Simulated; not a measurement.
# O2HgCs2, a composed functional: a self-consistent calculation at fixed positions

Program: an electronic-structure code (development build), plane waves with its own PAW datasets. The cell is a slab in vacuum. It was generated, and needn't be a real material.

## Input

Lengths are in Å, energies in eV and positions fractional. Keys for the starting density, mixing and convergence are left out.

```yaml
crystal:
  lattice:
    - [7.743468, 0.0, 0.0]
    - [-1.12979, -4.045209, 0.0]
    - [0.0, 0.0, 19.85938866]
  atoms:
    - { symbol: O, position: [0.852516, 0.918734, 0.57199085] }
    - { symbol: O, position: [0.379605, 0.226469, 0.52410365] }
    - { symbol: Hg, position: [0.115438, 0.065715, 0.55162219] }
    - { symbol: Cs, position: [0.349155, 0.677619, 0.42800915] }
    - { symbol: Cs, position: [0.764808, 0.363413, 0.48399281] }
kpoints:
  mp_grid: { grid: [3, 5, 1], shift: [0.0, 0.0, 0.0] }
magnetization:
  spin_polarized: false
scf:
  occupations: { method: cold, width: 0.0191 }
  lower_state_search: "off"
hamiltonian:
  pseudopotentials: { kind: paw }
  xc:
    exchange: { pbe: { weight: 1.0, kappa: 0.883, mu: 0.1149 } }
    correlation: pbe
efield:
  axis: 3
  dipole_correction: true
  amplitude: -0.064
basis:
  ecutwfc: 420
```

## Result

- Free energy: -25887.1456 eV per cell, -5177.4291 eV per atom (its zero depends on the PAW datasets)
- Energy extrapolated to zero smearing: -25887.1456 eV per cell
- Valence electrons: 50
- k-points at the start of the run: 8
- Spin: not polarised

Electrons near each atom are the smooth valence density's integral over a sphere (radii in Å: O 0.95, Hg 1.40, Cs 1.40). The spheres may overlap, only waves up to 11 Å⁻¹ are summed, and the values aren't ionic charges.

| Atom | Electrons |
|---|---|
| O 1 | 5.48 |
| O 2 | 5.49 |
| Hg 3 | 18.75 |
| Cs 4 | 6.70 |
| Cs 5 | 6.69 |

Long-wave Fourier components of the smooth valence density, as its integral over the cell times exp(-iG·r), in electrons:

| h k l | d, Å | Re | Im |
|---|---|---|---|
| 0 0 1 | 19.859 | -46.6 | 5.38 |
| 0 0 2 | 9.930 | 37.3 | -10.3 |
| 1 0 0 | 7.458 | 9.25 | -10.0 |
| 1 0 1 | 6.982 | -8.13 | 16.2 |
| 1 0 -1 | 6.982 | -9.09 | 2.30 |
| 0 0 3 | 6.620 | -24.7 | 14.2 |
| 1 0 2 | 5.963 | 5.19 | -19.3 |
| 1 0 -2 | 5.963 | 8.30 | 5.13 |
| 0 0 4 | 4.965 | 11.8 | -16.4 |
| 1 0 3 | 4.951 | -0.43 | 19.0 |
| 1 0 -3 | 4.951 | -7.33 | -10.6 |
| 1 0 4 | 4.133 | -5.43 | -15.9 |
| 1 0 -4 | 4.133 | 6.28 | 13.1 |
| 0 1 0 | 4.045 | 14.0 | -8.06 |

This state isn't known to be the ground state.
